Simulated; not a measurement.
# Yb2Cs2Se6Zn2, PBE: a self-consistent calculation at fixed positions

Program: an electronic-structure code (development build), plane waves with its own PAW datasets. The cell is strained, with displaced atoms. It was generated, and needn't be a real material.

## Input

Lengths are in Å, energies in eV and positions fractional. Keys for the starting density, mixing and convergence are left out.

```yaml
crystal:
  lattice:
    - [4.051413, -0.024934, -0.024487]
    - [2.073881, -7.738391, -0.007837]
    - [0.064774, 0.006033, -10.632968]
  atoms:
    - { symbol: Yb, position: [0.982632, 0.024249, 0.010715] }
    - { symbol: Yb, position: [0.026485, 0.985292, 0.516947] }
    - { symbol: Cs, position: [0.721959, 0.526395, 0.774758] }
    - { symbol: Cs, position: [0.202566, 0.479041, 0.248678] }
    - { symbol: Se, position: [0.321209, 0.237528, 0.933116] }
    - { symbol: Se, position: [0.661807, 0.762061, 0.449342] }
    - { symbol: Se, position: [0.557147, 0.766588, 0.079444] }
    - { symbol: Se, position: [0.259622, 0.263885, 0.553249] }
    - { symbol: Se, position: [0.034411, 0.8515, 0.772196] }
    - { symbol: Se, position: [0.922555, 0.110408, 0.25244] }
    - { symbol: Zn, position: [0.40726, 0.107683, 0.771675] }
    - { symbol: Zn, position: [0.524101, 0.930962, 0.209972] }
kpoints:
  mp_grid: { grid: [5, 3, 2], shift: [0.5, 0.0, 0.5] }
magnetization:
  spin_polarized: false
scf:
  occupations: { method: fermi_dirac }
  lower_state_search: "off"
hamiltonian:
  pseudopotentials: { kind: paw }
  xc: pbe
basis:
  ecutwfc: 420
```

## Result

- Free energy: -78394.5134 eV per cell, -6532.8761 eV per atom (its zero depends on the PAW datasets)
- Energy extrapolated to zero smearing: -78394.2859 eV per cell
- Valence electrons: 186
- k-points at the start of the run: 15
- Spin: not polarised

Electrons near each atom are the smooth valence density's integral over a sphere (radii in Å: Yb 1.40, Cs 1.40, Se 1.40, Zn 1.40). The spheres may overlap, only waves up to 11 Å⁻¹ are summed, and the values aren't ionic charges.

| Atom | Electrons |
|---|---|
| Yb 1 | 22.18 |
| Yb 2 | 22.00 |
| Cs 3 | 6.74 |
| Cs 4 | 6.70 |
| Se 5 | 15.53 |
| Se 6 | 15.02 |
| Se 7 | 15.59 |
| Se 8 | 14.98 |
| Se 9 | 15.01 |
| Se 10 | 15.18 |
| Zn 11 | 11.64 |
| Zn 12 | 12.10 |

Long-wave Fourier components of the smooth valence density, as its integral over the cell times exp(-iG·r), in electrons:

| h k l | d, Å | Re | Im |
|---|---|---|---|
| 0 0 1 | 10.632 | 6.11 | 0.08 |
| 0 1 0 | 7.726 | 71.4 | -0.86 |
| 0 1 -1 | 6.254 | -3.97 | 0.14 |
| 0 1 1 | 6.246 | 16.0 | -7.52 |
| 0 0 2 | 5.316 | 21.5 | -5.04 |
| 0 1 -2 | 4.382 | 10.8 | 4.87 |
| 0 1 2 | 4.377 | 22.0 | -9.16 |
| 1 1 0 | 3.930 | -2.41 | -9.45 |
| 1 0 0 | 3.907 | 19.0 | -10.4 |
| 0 2 0 | 3.863 | 1.72 | -0.04 |
| 1 1 1 | 3.700 | -10.9 | -4.91 |
| 1 0 1 | 3.681 | 11.2 | 6.15 |
| 1 1 -1 | 3.673 | 19.4 | 2.14 |
| 1 0 -1 | 3.653 | -30.7 | -5.97 |

This state isn't known to be the ground state.
